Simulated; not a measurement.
# Pd4F2, PBE: a self-consistent calculation at fixed positions

Program: an electronic-structure code (development build), plane waves with its own PAW datasets. The cell is a known structure type with other elements put in, at an estimated volume. It was generated, and needn't be a real material.

## Input

Lengths are in Å, energies in eV and positions fractional. Keys for the starting density, mixing and convergence are left out.

```yaml
crystal:
  lattice:
    - [3.710511, 0.0, 0.0]
    - [0.0, 6.060501, 0.0]
    - [-1.236563, 0.0, 6.99736]
  atoms:
    - { symbol: Pd, position: [0.5, 0.0, 0.5], spin: 1, spin_axis: [-0.17402, 0.0, 0.98474] }
    - { symbol: Pd, position: [0.5, 0.5, 0.5], spin: -1, spin_axis: [-0.17402, 0.0, 0.98474] }
    - { symbol: F, position: [0.25, 0.25, 0.25] }
    - { symbol: F, position: [0.75, 0.75, 0.75] }
    - { symbol: Pd, position: [0.875, 0.375, 0.875], spin: 1, spin_axis: [-0.17402, 0.0, 0.98474] }
    - { symbol: Pd, position: [0.125, 0.875, 0.125], spin: -1, spin_axis: [-0.17402, 0.0, 0.98474] }
kpoints:
  mp_grid: { grid: [5, 3, 3], shift: [0.5, 0.5, 0.5] }
magnetization:
  noncollinear: true
  spin_orbit: false
scf:
  occupations: { method: fermi_dirac }
hamiltonian:
  pseudopotentials: { kind: paw }
  xc: pbe
basis:
  ecutwfc: 420
```

## Result

- Free energy: -29499.3926 eV per cell, -4916.5654 eV per atom (its zero depends on the PAW datasets)
- Energy extrapolated to zero smearing: -29499.2047 eV per cell
- Valence electrons: 86
- k-points at the start of the run: 45 (the crystal's symmetry wasn't imposed)
- Spin: spinor wavefunctions
- Total spin moment of the cell: about (0.4, 0.0, -2.1) μB

Electrons near each atom are the smooth valence density's integral over a sphere (radii in Å: Pd 1.40, F 0.96). The spheres may overlap, only waves up to 11 Å⁻¹ are summed, and the values aren't ionic charges. The spin moments are the program's own, under a smooth weight round each atom that overlaps its neighbours', so an atom can show some of a neighbour's spin and they needn't add up to the total.

| Atom | Electrons | Spin moment (x, y, z), μB |
|---|---|---|
| Pd 1 | 16.79 | 0.08, 0.00, -0.46 |
| Pd 2 | 16.79 | 0.08, 0.00, -0.46 |
| F 3 | 6.56 | 0.01, 0.00, -0.08 |
| F 4 | 6.56 | 0.01, 0.00, -0.08 |
| Pd 5 | 16.77 | 0.08, 0.00, -0.43 |
| Pd 6 | 16.77 | 0.08, 0.00, -0.43 |

Long-wave Fourier components of the smooth valence density, as its integral over the cell times exp(-iG·r), in electrons:

| h k l | d, Å | Re | Im |
|---|---|---|---|
| 0 0 1 | 6.997 | -9.66 | 0.00 |
| 0 1 1 | 4.581 | 2.05 | -14.7 |
| 0 1 -1 | 4.581 | -2.05 | 14.7 |
| 1 0 0 | 3.654 | -7.72 | 0.00 |
| 0 0 2 | 3.499 | 14.0 | 0.00 |
| 1 0 -1 | 3.498 | 63.1 | 0.00 |
| 1 1 0 | 3.129 | 1.00 | -12.0 |
| 1 -1 0 | 3.129 | -1.00 | -12.0 |
| 0 2 0 | 3.030 | 12.4 | 23.6 |
| 0 1 2 | 3.030 | 16.4 | -16.5 |
| 0 1 -2 | 3.030 | -16.4 | 16.5 |
| 1 0 1 | 3.030 | 12.4 | 0.00 |
| 0 2 1 | 2.781 | -21.8 | 15.5 |
| 0 2 -1 | 2.781 | -21.8 | 15.5 |

This state isn't known to be the ground state.
